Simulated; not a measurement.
# Au2Pt, r2SCAN with spin-orbit coupling: a self-consistent calculation at fixed positions

Program: an electronic-structure code (development build), plane waves with its own PAW datasets. The cell is a known structure type with other elements put in, then strained and with its atoms displaced. It was generated, and needn't be a real material.

## Input

Lengths are in Å, energies in eV and positions fractional. Keys for the starting density, mixing and convergence are left out.

```yaml
crystal:
  lattice:
    - [3.737711, -0.018446, 0.025659]
    - [-1.88483, 3.126899, -0.096811]
    - [0.034441, -0.130163, 5.106347]
  atoms:
    - { symbol: Au, position: [0.340978, 0.648706, 0.24186] }
    - { symbol: Au, position: [0.615489, 0.267848, 0.757709] }
    - { symbol: Pt, position: [0.015103, 0.025944, 0.989337] }
kpoints:
  mp_grid: { grid: [6, 6, 4], shift: [0.5, 0.0, 0.0] }
magnetization:
  noncollinear: true
  spin_orbit: true
scf:
  occupations: { method: fermi_dirac, width: 0.0225 }
hamiltonian:
  pseudopotentials: { kind: paw_fr }
  xc: r2scan
basis:
  ecutwfc: 500
```

## Result

- Free energy: -38785.0676 eV per cell, -12928.3559 eV per atom (its zero depends on the PAW datasets)
- Energy extrapolated to zero smearing: -38785.0652 eV per cell
- Valence electrons: 56
- k-points at the start of the run: 72
- Spin: spinor wavefunctions, with every site's spin moment under 0.01 μB

Electrons near each atom are the smooth valence density's integral over a sphere (radii in Å: Au 1.40, Pt 1.40). The spheres may overlap, only waves up to 11 Å⁻¹ are summed, and the values aren't ionic charges.

| Atom | Electrons |
|---|---|
| Au 1 | 18.10 |
| Au 2 | 18.17 |
| Pt 3 | 17.67 |

Long-wave Fourier components of the smooth valence density, as its integral over the cell times exp(-iG·r), in electrons:

| h k l | d, Å | Re | Im |
|---|---|---|---|
| 0 0 1 | 5.101 | 16.5 | 0.99 |
| 1 -1 0 | 3.218 | 0.02 | 2.24 |
| 1 0 0 | 3.191 | -4.45 | -3.28 |
| 0 1 0 | 3.114 | 2.54 | -4.10 |
| 1 -1 1 | 2.770 | 28.3 | -0.94 |
| 1 0 -1 | 2.724 | 25.0 | 0.50 |
| 0 1 -1 | 2.722 | -9.98 | -7.51 |
| 1 0 1 | 2.687 | -6.82 | -2.59 |
| 1 -1 -1 | 2.676 | -9.20 | 2.44 |
| 0 1 1 | 2.598 | 27.1 | 3.93 |
| 0 0 2 | 2.550 | -10.7 | 1.16 |
| 1 -1 2 | 2.037 | 14.5 | 0.33 |
| 0 1 -2 | 2.026 | 9.93 | -0.93 |
| 1 0 -2 | 2.007 | 16.5 | -0.11 |

This state isn't known to be the ground state.
